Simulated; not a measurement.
# F3CsMn, r2SCANh: a self-consistent calculation at fixed positions

Program: an electronic-structure code (development build), plane waves with its own PAW datasets. The cell is a known structure type with other elements put in, then strained and with its atoms displaced. It was generated, and needn't be a real material.

## Input

Lengths are in Å, energies in eV and positions fractional. Keys for the starting density, mixing and convergence are left out.

```yaml
crystal:
  lattice:
    - [4.363828, -0.000276, -0.007291]
    - [-0.000276, 4.361578, -0.007863]
    - [-0.007291, -0.007863, 4.319342]
  atoms:
    - { symbol: F, position: [0.511834, 0.015223, 0.968559], spin: 0.0 }
    - { symbol: F, position: [0.956652, 0.48623, 0.992367], spin: 0.0 }
    - { symbol: F, position: [0.971832, 0.007919, 0.491564], spin: 0.0 }
    - { symbol: Cs, position: [0.460212, 0.497134, 0.484348], spin: 0.0 }
    - { symbol: Mn, position: [0.04963, 0.986018, 0.095605], spin: 4.5 }
kpoints:
  mp_grid: { grid: [3, 3, 3], shift: [0, 0, 0] }
magnetization:
  spin_polarized: true
scf:
  occupations: { method: fermi_dirac }
hamiltonian:
  pseudopotentials: { kind: paw }
  xc: r2scanh
basis:
  ecutwfc: 500
```

## Result

The hybrid ran on the mesh above. Its free energy and density were then corrected to a 4×4×4 mesh, by adding the change that an r2SCAN run showed between the two meshes.

- Free energy: -12023.5672 eV per cell, -2404.7134 eV per atom (its zero depends on the PAW datasets)
- Valence electrons: 45
- k-points at the start of the run: 14
- Spin: collinear
- Total spin moment of the cell: about 5.0 μB

Electrons near each atom are the smooth valence density's integral over a sphere (radii in Å: F 0.96, Cs 1.40, Mn 1.40). The spheres may overlap, only waves up to 11 Å⁻¹ are summed, and the values aren't ionic charges. The spin moments are the program's own, from other spheres that don't overlap.

| Atom | Electrons | Spin moment, μB |
|---|---|---|
| F 1 | 6.73 | 0.05 |
| F 2 | 6.73 | 0.06 |
| F 3 | 6.83 | 0.09 |
| Cs 4 | 6.72 | 0.01 |
| Mn 5 | 14.44 | 3.75 |

Long-wave Fourier components of the smooth valence density, as its integral over the cell times exp(-iG·r), in electrons:

| h k l | d, Å | Re | Im |
|---|---|---|---|
| 1 0 0 | 4.364 | 12.6 | -1.68 |
| 0 1 0 | 4.362 | 13.2 | -0.51 |
| 0 0 1 | 4.319 | 11.2 | -6.12 |
| 1 -1 0 | 3.085 | 6.99 | -3.25 |
| 1 1 0 | 3.085 | 7.96 | -1.81 |
| 1 0 -1 | 3.075 | 7.60 | 5.54 |
| 0 1 -1 | 3.075 | 5.34 | 5.13 |
| 1 0 1 | 3.065 | 3.56 | -7.41 |
| 0 1 1 | 3.063 | 6.57 | -4.98 |
| 1 1 -1 | 2.516 | -7.59 | 3.01 |
| 1 -1 1 | 2.511 | -11.2 | -12.0 |
| 1 -1 -1 | 2.510 | -7.49 | 0.93 |
| 1 1 1 | 2.504 | -9.86 | -10.5 |
| 2 0 0 | 2.182 | 19.9 | -1.22 |

This state isn't known to be the ground state.
